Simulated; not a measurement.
# C8H8, a composed functional: a self-consistent calculation at fixed positions

Program: an electronic-structure code (development build), plane waves with its own PAW datasets. The cell is a slab in vacuum. It was generated, and needn't be a real material.

## Input

Lengths are in Å, energies in eV and positions fractional. Keys for the starting density, mixing and convergence are left out.

```yaml
crystal:
  lattice:
    - [5.492038, 0.0, 0.0]
    - [-0.781092, -5.510491, 0.0]
    - [0.0, 0.0, 16.426703]
  atoms:
    - { symbol: C, position: [0.390661, 0.395033, 0.064822] }
    - { symbol: C, position: [0.513386, 0.527389, 0.115924] }
    - { symbol: C, position: [0.905131, 0.065648, 0.196364] }
    - { symbol: C, position: [0.020553, 0.713494, 0.255037] }
    - { symbol: C, position: [0.680859, 0.866395, 0.315578] }
    - { symbol: C, position: [0.857183, 0.666647, 0.304291] }
    - { symbol: C, position: [0.718784, 0.025621, 0.250119] }
    - { symbol: C, position: [0.075378, 0.88405, 0.194244] }
    - { symbol: H, position: [0.926078, 0.248056, 0.14781] }
    - { symbol: H, position: [0.160128, 0.58486, 0.246357] }
    - { symbol: H, position: [0.668988, 0.984279, 0.018417] }
    - { symbol: H, position: [0.977101, 0.689403, 0.0209] }
    - { symbol: H, position: [0.58991, 0.15731, 0.258956] }
    - { symbol: H, position: [0.246182, 0.930666, 0.157882] }
    - { symbol: H, position: [0.287311, 0.289952, 0.028386] }
    - { symbol: H, position: [0.614416, 0.600673, 0.149241] }
kpoints:
  mp_grid: { grid: [4, 3, 1], shift: [0.0, 0.5, 0.0] }
magnetization:
  spin_polarized: false
scf:
  occupations: { method: fermi_dirac, width: 0.034 }
  lower_state_search: "off"
hamiltonian:
  pseudopotentials: { kind: paw }
  xc: { exchange: { rpbe: 0.53, pbe: 0.47 }, correlation: lyp }
basis:
  ecutwfc: 420
```

## Result

- Free energy: -2123.9337 eV per cell, -132.7459 eV per atom (its zero depends on the PAW datasets)
- Energy extrapolated to zero smearing: -2123.9142 eV per cell
- Valence electrons: 40
- k-points at the start of the run: 7
- Spin: not polarised

Electrons near each atom are the smooth valence density's integral over a sphere (radii in Å: C 1.06, H 0.66). The spheres may overlap, only waves up to 11 Å⁻¹ are summed, and the values aren't ionic charges.

| Atom | Electrons |
|---|---|
| C 1 | 4.48 |
| C 2 | 4.61 |
| C 3 | 4.46 |
| C 4 | 5.06 |
| C 5 | 3.97 |
| C 6 | 4.37 |
| C 7 | 4.76 |
| C 8 | 4.53 |
| H 9 | 0.67 |
| H 10 | 0.82 |
| H 11 | 0.42 |
| H 12 | 0.42 |
| H 13 | 0.87 |
| H 14 | 0.84 |
| H 15 | 1.01 |
| H 16 | 1.23 |

Long-wave Fourier components of the smooth valence density, as the integral over the cell of the density times exp(-iG·r), in electrons:

| h k l | d, Å | Re | Im |
|---|---|---|---|
| 0 0 1 | 16.427 | 10.7 | -31.4 |
| 0 0 2 | 8.213 | -15.5 | -9.06 |
| 0 1 0 | 5.511 | 2.97 | 7.44 |
| 0 0 3 | 5.476 | -0.26 | 6.96 |
| 1 0 0 | 5.438 | 3.16 | 6.97 |
| 0 1 1 | 5.224 | 4.61 | -7.85 |
| 0 1 -1 | 5.224 | -10.8 | 1.89 |
| 1 0 1 | 5.162 | 4.59 | -8.69 |
| 1 0 -1 | 5.162 | -10.1 | 1.75 |
| 0 1 2 | 4.576 | -12.2 | -5.48 |
| 0 1 -2 | 4.576 | -4.36 | -9.86 |
| 1 0 2 | 4.534 | -13.5 | -5.95 |
| 1 0 -2 | 4.534 | -4.21 | -9.18 |
| 1 -1 0 | 4.175 | 7.89 | 0.03 |

This state isn't known to be the ground state.
